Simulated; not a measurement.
# CrF3Co, a composed functional: a self-consistent calculation at fixed positions

Program: an electronic-structure code (development build), plane waves with its own PAW datasets. The cell is a known structure type with other elements put in, then strained and with its atoms displaced. It was generated, and needn't be a real material.

## Input

Lengths are in Å, energies in eV and positions fractional. Keys for the starting density, mixing and convergence are left out.

```yaml
crystal:
  lattice:
    - [3.545422, 0.017942, -0.085937]
    - [0.017942, 3.478492, -0.04903]
    - [-0.085937, -0.04903, 3.464202]
  atoms:
    - { symbol: Cr, position: [0.965895, 0.999061, 0.990403], spin: 3.0 }
    - { symbol: F, position: [0.01213, 0.542559, 0.507568], spin: 0.0 }
    - { symbol: F, position: [0.509032, 0.035736, 0.504291], spin: 0.0 }
    - { symbol: F, position: [0.496211, 0.505543, 0.996755], spin: 0.0 }
    - { symbol: Co, position: [0.56801, 0.496648, 0.465945], spin: 3.0 }
kpoints:
  mp_grid: { grid: [5, 5, 5], shift: [0, 0, 0] }
magnetization:
  spin_polarized: true
scf:
  occupations: { method: fermi_dirac, width: 0.0136 }
hamiltonian:
  pseudopotentials: { kind: paw }
  xc: { exchange: pbesol, correlation: pbesol, exx: { coeff: 0.136 } }
basis:
  ecutwfc: 420
```

## Result

- Free energy: -10848.6856 eV per cell, -2169.7371 eV per atom (its zero depends on the PAW datasets)
- Energy extrapolated to zero smearing: -10848.6856 eV per cell
- Valence electrons: 52
- k-points at the start of the run: 63
- Spin: collinear
- Total spin moment of the cell: about 6.0 μB

Electrons near each atom are the smooth valence density's integral over a sphere (radii in Å: Cr 1.40, F 0.96, Co 1.39). The spheres may overlap, only waves up to 11 Å⁻¹ are summed, and the values aren't ionic charges. The spin moments are the program's own, from other spheres that don't overlap.

| Atom | Electrons | Spin moment, μB |
|---|---|---|
| Cr 1 | 13.10 | 3.97 |
| F 2 | 7.01 | 0.05 |
| F 3 | 6.97 | 0.05 |
| F 4 | 6.97 | 0.05 |
| Co 5 | 20.70 | 0.85 |

Long-wave Fourier components of the smooth valence density, as its integral over the cell times exp(-iG·r), in electrons:

| h k l | d, Å | Re | Im |
|---|---|---|---|
| 1 0 0 | 3.542 | -7.91 | 7.58 |
| 0 1 0 | 3.477 | -8.79 | 0.22 |
| 0 0 1 | 3.460 | -8.55 | -1.67 |
| 1 0 -1 | 2.538 | 12.7 | -5.59 |
| 1 1 0 | 2.493 | 14.3 | 0.27 |
| 0 1 -1 | 2.488 | 14.7 | -2.48 |
| 1 -1 0 | 2.470 | 13.7 | -4.61 |
| 0 1 1 | 2.419 | 14.2 | 2.94 |
| 1 0 1 | 2.417 | 14.1 | -0.15 |
| 1 1 -1 | 2.077 | 11.1 | 4.61 |
| 1 -1 -1 | 2.024 | 11.2 | 8.96 |
| 1 -1 1 | 1.997 | 9.10 | 5.56 |
| 1 1 1 | 1.972 | 8.43 | 1.05 |
| 2 0 0 | 1.771 | 21.4 | -4.79 |

This state isn't known to be the ground state.
